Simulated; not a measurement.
# Tm2NO3Mn, a composed functional: a self-consistent calculation at fixed positions

Program: an electronic-structure code (development build), plane waves with its own PAW datasets. The cell is a known structure type with other elements put in, at an estimated volume. It was generated, and needn't be a real material.

## Input

Lengths are in Å, energies in eV and positions fractional. Keys for the starting density, mixing and convergence are left out.

```yaml
crystal:
  lattice:
    - [0.0, 3.59574189, 0.0]
    - [3.59574189, 0.0, 0.0]
    - [1.79787044, 1.79787044, -6.08095405]
  atoms:
    - { symbol: Tm, position: [0.6517, 0.6517, 0.6966] }
    - { symbol: "N", position: [0.17, 0.17, 0.66] }
    - { symbol: O, position: [0.5086, 0.0086, 0.9828] }
    - { symbol: O, position: [0.0086, 0.5086, 0.9828] }
    - { symbol: Mn, position: [0.0, 0.0, 0.0] }
    - { symbol: O, position: [0.8335, 0.8335, 0.333] }
    - { symbol: Tm, position: [0.3649, 0.3649, 0.2702] }
kpoints:
  mp_grid: { grid: [5, 5, 3], shift: [0.0, 0.0, 0.5] }
magnetization:
  spin_polarized: false
scf:
  occupations: { method: fermi_dirac }
  lower_state_search: "off"
hamiltonian:
  pseudopotentials: { kind: paw }
  xc:
    exchange: { pbe: { weight: 1.0, kappa: 0.789, mu: 0.2111 } }
    correlation: { pbe: { weight: 1.0, beta: 0.0511 } }
basis:
  ecutwfc: 420
```

## Result

- Free energy: -31812.0467 eV per cell, -4544.5781 eV per atom (its zero depends on the PAW datasets)
- Energy extrapolated to zero smearing: -31811.6508 eV per cell
- Valence electrons: 84
- k-points at the start of the run: 24
- Spin: not polarised

Electrons near each atom are the smooth valence density's integral over a sphere (radii in Å: Tm 1.40, N 1.02, O 0.95, Mn 1.40). The spheres may overlap, only waves up to 11 Å⁻¹ are summed, and the values aren't ionic charges.

| Atom | Electrons |
|---|---|
| Tm 1 | 20.97 |
| N 2 | 4.75 |
| O 3 | 5.84 |
| O 4 | 5.84 |
| Mn 5 | 16.73 |
| O 6 | 5.68 |
| Tm 7 | 20.93 |

Long-wave Fourier components of the smooth valence density, as its integral over the cell times exp(-iG·r), in electrons:

| h k l | d, Å | Re | Im |
|---|---|---|---|
| 0 0 1 | 6.081 | 9.91 | -0.69 |
| 0 1 0 | 3.448 | -5.63 | 1.91 |
| 1 0 0 | 3.448 | -5.63 | 1.91 |
| 0 1 1 | 3.448 | -5.63 | -1.91 |
| 1 0 1 | 3.448 | -5.63 | -1.91 |
| 0 0 2 | 3.041 | -12.4 | -3.29 |
| 0 1 2 | 2.690 | 28.6 | 3.95 |
| 0 1 -1 | 2.690 | 28.6 | -3.95 |
| 1 0 2 | 2.690 | 28.6 | 3.95 |
| 1 0 -1 | 2.690 | 28.6 | -3.95 |
| 1 -1 0 | 2.543 | 36.6 | 0.00 |
| 1 1 1 | 2.543 | 36.6 | 0.00 |
| 1 1 0 | 2.346 | -7.99 | 2.43 |
| 1 -1 1 | 2.346 | -7.99 | -2.43 |

This state isn't known to be the ground state.
